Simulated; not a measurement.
# As2Rh2La2, a composed functional: a self-consistent calculation at fixed positions

Program: an electronic-structure code (development build), plane waves with its own PAW datasets. The cell matches entry 1532308 of the Crystallography Open Database, at 1.045 times its volume per atom.

## Input

Lengths are in Å, energies in eV and positions fractional. Keys for the starting density, mixing and convergence are left out.

```yaml
crystal:
  lattice:
    - [0.0, 4.249435, 0.0]
    - [4.249435, 0.0, 0.0]
    - [2.124718, 2.124718, -7.586465]
  atoms:
    - { symbol: As, position: [0.0, 0.0, 0.0] }
    - { symbol: As, position: [0.75, 0.25, 0.5] }
    - { symbol: Rh, position: [0.16511, 0.16511, 0.66978], spin: 1.0 }
    - { symbol: Rh, position: [0.91511, 0.41511, 0.16978], spin: -1.0 }
    - { symbol: La, position: [0.5808, 0.5808, 0.8384] }
    - { symbol: La, position: [0.3308, 0.8308, 0.3384] }
kpoints:
  mp_grid: { grid: [5, 5, 3], shift: [0, 0, 0] }
magnetization:
  spin_polarized: true
scf:
  occupations: { method: methfessel_paxton, width: 0.081 }
hamiltonian:
  pseudopotentials: { kind: paw }
  xc:
    exchange: pbe
    correlation: pbe
    exx: { coeff: 0.114, omega: 0.162 }
basis:
  ecutwfc: 420
```

## Result

- Free energy: -35032.1847 eV per cell, -5838.6975 eV per atom (its zero depends on the PAW datasets)
- Energy extrapolated to zero smearing: -35032.1844 eV per cell
- Valence electrons: 86
- k-points at the start of the run: 38
- Spin: collinear, with every site's spin moment under 0.01 μB

Electrons near each atom are the smooth valence density's integral over a sphere (radii in Å: As 1.40, Rh 1.40, La 1.40). The spheres may overlap, only waves up to 11 Å⁻¹ are summed, and the values aren't ionic charges.

| Atom | Electrons |
|---|---|
| As 1 | 14.31 |
| As 2 | 14.31 |
| Rh 3 | 16.39 |
| Rh 4 | 16.39 |
| La 5 | 8.14 |
| La 6 | 8.14 |

Long-wave Fourier components of the smooth valence density, as its integral over the cell times exp(-iG·r), in electrons:

| h k l | d, Å | Re | Im |
|---|---|---|---|
| 1 0 1 | 4.092 | 21.7 | -4.91 |
| 0 1 0 | 4.092 | 4.91 | -21.7 |
| 0 1 1 | 4.092 | 4.91 | 21.7 |
| 1 0 0 | 4.092 | 21.7 | 4.91 |
| 0 0 2 | 3.793 | 4.57 | -11.4 |
| 0 1 2 | 3.253 | -5.28 | -3.05 |
| 0 1 -1 | 3.253 | -5.28 | 3.06 |
| 1 0 2 | 3.253 | 3.05 | -5.28 |
| 1 0 -1 | 3.253 | 3.06 | 5.28 |
| 1 -1 1 | 2.794 | 13.0 | 23.5 |
| 1 1 0 | 2.794 | 13.0 | -23.5 |
| 1 1 2 | 2.794 | 13.0 | 23.5 |
| 1 -1 -1 | 2.794 | 13.0 | -23.5 |
| 0 1 3 | 2.470 | 24.3 | 5.59 |

This state isn't known to be the ground state.
